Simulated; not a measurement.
# Cd3Au3Pr3, PBE: a self-consistent calculation at fixed positions

Program: an electronic-structure code (development build), plane waves with its own PAW datasets. The cell is a known structure type with other elements put in, at an estimated volume. It was generated, and needn't be a real material.

## Input

Lengths are in Å, energies in eV and positions fractional. Keys for the starting density, mixing and convergence are left out.

```yaml
crystal:
  lattice:
    - [3.923833, 6.796276, 0.0]
    - [-3.923833, 6.796276, 0.0]
    - [0.0, 0.0, 4.151417]
  atoms:
    - { symbol: Cd, position: [0.75076, 0.24924, 0.5] }
    - { symbol: Cd, position: [0.24924, 0.0, 0.5] }
    - { symbol: Cd, position: [0.0, 0.75076, 0.5] }
    - { symbol: Au, position: [0.0, 0.0, 0.0] }
    - { symbol: Pr, position: [0.40929, 0.59071, 0.0] }
    - { symbol: Pr, position: [0.59071, 0.0, 0.0] }
    - { symbol: Pr, position: [0.0, 0.40929, 0.0] }
    - { symbol: Au, position: [0.6667, 0.6666, 0.5] }
    - { symbol: Au, position: [0.3333, 0.3334, 0.5] }
kpoints:
  mp_grid: { grid: [3, 3, 4], shift: [0.0, 0.0, 0.5] }
magnetization:
  spin_polarized: false
scf:
  occupations: { method: fermi_dirac, width: 0.0724 }
  lower_state_search: "off"
hamiltonian:
  pseudopotentials: { kind: paw }
  xc: pbe
basis:
  ecutwfc: 420
```

## Result

- Free energy: -85018.5974 eV per cell, -9446.5108 eV per atom (its zero depends on the PAW datasets)
- Energy extrapolated to zero smearing: -85018.1506 eV per cell
- Valence electrons: 156
- k-points at the start of the run: 8
- Spin: not polarised

Electrons near each atom are the smooth valence density's integral over a sphere (radii in Å: Cd 1.40, Au 1.40, Pr 1.40). The spheres may overlap, only waves up to 11 Å⁻¹ are summed, and the values aren't ionic charges.

| Atom | Electrons |
|---|---|
| Cd 1 | 18.79 |
| Cd 2 | 18.79 |
| Cd 3 | 18.79 |
| Au 4 | 17.89 |
| Pr 5 | 10.37 |
| Pr 6 | 10.37 |
| Pr 7 | 10.37 |
| Au 8 | 17.88 |
| Au 9 | 17.88 |

Long-wave Fourier components of the smooth valence density, as its integral over the cell times exp(-iG·r), in electrons:

| h k l | d, Å | Re | Im |
|---|---|---|---|
| 0 1 0 | 6.796 | 11.1 | 0.00 |
| 1 1 0 | 6.796 | 11.2 | 0.00 |
| 1 0 0 | 6.796 | 11.2 | 0.00 |
| 0 0 1 | 4.151 | -38.6 | 0.00 |
| 1 2 0 | 3.924 | 17.4 | -16.0 |
| 1 -1 0 | 3.924 | 17.4 | -16.0 |
| 2 1 0 | 3.924 | 17.4 | 16.0 |
| 0 1 1 | 3.543 | 7.01 | 0.00 |
| 0 1 -1 | 3.543 | 7.01 | 0.00 |
| 1 1 1 | 3.543 | 6.99 | 0.00 |
| 1 1 -1 | 3.543 | 6.99 | 0.00 |
| 1 0 1 | 3.543 | 6.99 | 0.00 |
| 1 0 -1 | 3.543 | 6.99 | 0.00 |
| 0 2 0 | 3.398 | -2.54 | 0.00 |

This state isn't known to be the ground state.
